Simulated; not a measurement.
# Ru4Br6, PBEsol: a self-consistent calculation at fixed positions

Program: an electronic-structure code (development build), plane waves with its own PAW datasets. The cell is a known structure type with other elements put in, at an estimated volume. It was generated, and needn't be a real material.

## Input

Lengths are in Å, energies in eV and positions fractional. Keys for the starting density, mixing and convergence are left out.

```yaml
crystal:
  lattice:
    - [2.004248, 3.471458, 0.0]
    - [-2.004248, 3.471458, 0.0]
    - [0.0, 0.0, 17.678857]
  atoms:
    - { symbol: Ru, position: [0.3333, 0.3334, 0.13985] }
    - { symbol: Ru, position: [0.6666, 0.6667, 0.63985] }
    - { symbol: Ru, position: [0.3333, 0.3334, 0.36015] }
    - { symbol: Ru, position: [0.6667, 0.6667, 0.86015] }
    - { symbol: Br, position: [0.3333, 0.3334, 0.9722] }
    - { symbol: Br, position: [0.6666, 0.6667, 0.4722] }
    - { symbol: Br, position: [0.3333, 0.3334, 0.5278] }
    - { symbol: Br, position: [0.6667, 0.6667, 0.0278] }
    - { symbol: Br, position: [0.3333, 0.3334, 0.75] }
    - { symbol: Br, position: [0.6666, 0.6667, 0.25] }
kpoints:
  mp_grid: { grid: [5, 5, 1], shift: [0.0, 0.0, 0.5] }
magnetization:
  spin_polarized: false
scf:
  occupations: { method: fermi_dirac }
  lower_state_search: "off"
hamiltonian:
  pseudopotentials: { kind: paw }
  xc: pbesol
basis:
  ecutwfc: 420
```

## Result

- Free energy: -39664.5873 eV per cell, -3966.4587 eV per atom (its zero depends on the PAW datasets)
- Energy extrapolated to zero smearing: -39664.1868 eV per cell
- Valence electrons: 106
- k-points at the start of the run: 13
- Spin: not polarised

Electrons near each atom are the smooth valence density's integral over a sphere (radii in Å: Ru 1.40, Br 1.40). The spheres may overlap, only waves up to 11 Å⁻¹ are summed, and the values aren't ionic charges.

| Atom | Electrons |
|---|---|
| Ru 1 | 14.52 |
| Ru 2 | 14.52 |
| Ru 3 | 14.52 |
| Ru 4 | 14.52 |
| Br 5 | 6.18 |
| Br 6 | 6.18 |
| Br 7 | 6.18 |
| Br 8 | 6.18 |
| Br 9 | 5.89 |
| Br 10 | 5.89 |

Long-wave Fourier components of the smooth valence density, as its integral over the cell times exp(-iG·r), in electrons:

| h k l | d, Å | Re | Im |
|---|---|---|---|
| 0 0 2 | 8.839 | -0.13 | 0.00 |
| 0 0 4 | 4.420 | -23.4 | 0.00 |
| 0 1 0 | 3.471 | -32.0 | 0.01 |
| 1 0 0 | 3.471 | -32.0 | -0.01 |
| 1 1 0 | 3.471 | -32.0 | 0.00 |
| 0 1 1 | 3.406 | -20.4 | 0.01 |
| 0 1 -1 | 3.406 | 20.4 | -0.01 |
| 1 0 1 | 3.406 | -20.4 | 0.00 |
| 1 0 -1 | 3.406 | 20.4 | 0.01 |
| 1 1 1 | 3.406 | 20.4 | 0.00 |
| 1 1 -1 | 3.406 | -20.4 | 0.01 |
| 0 1 2 | 3.231 | 1.03 | 0.00 |
| 0 1 -2 | 3.231 | 1.03 | 0.00 |
| 1 0 2 | 3.231 | 1.03 | 0.01 |

This state isn't known to be the ground state.
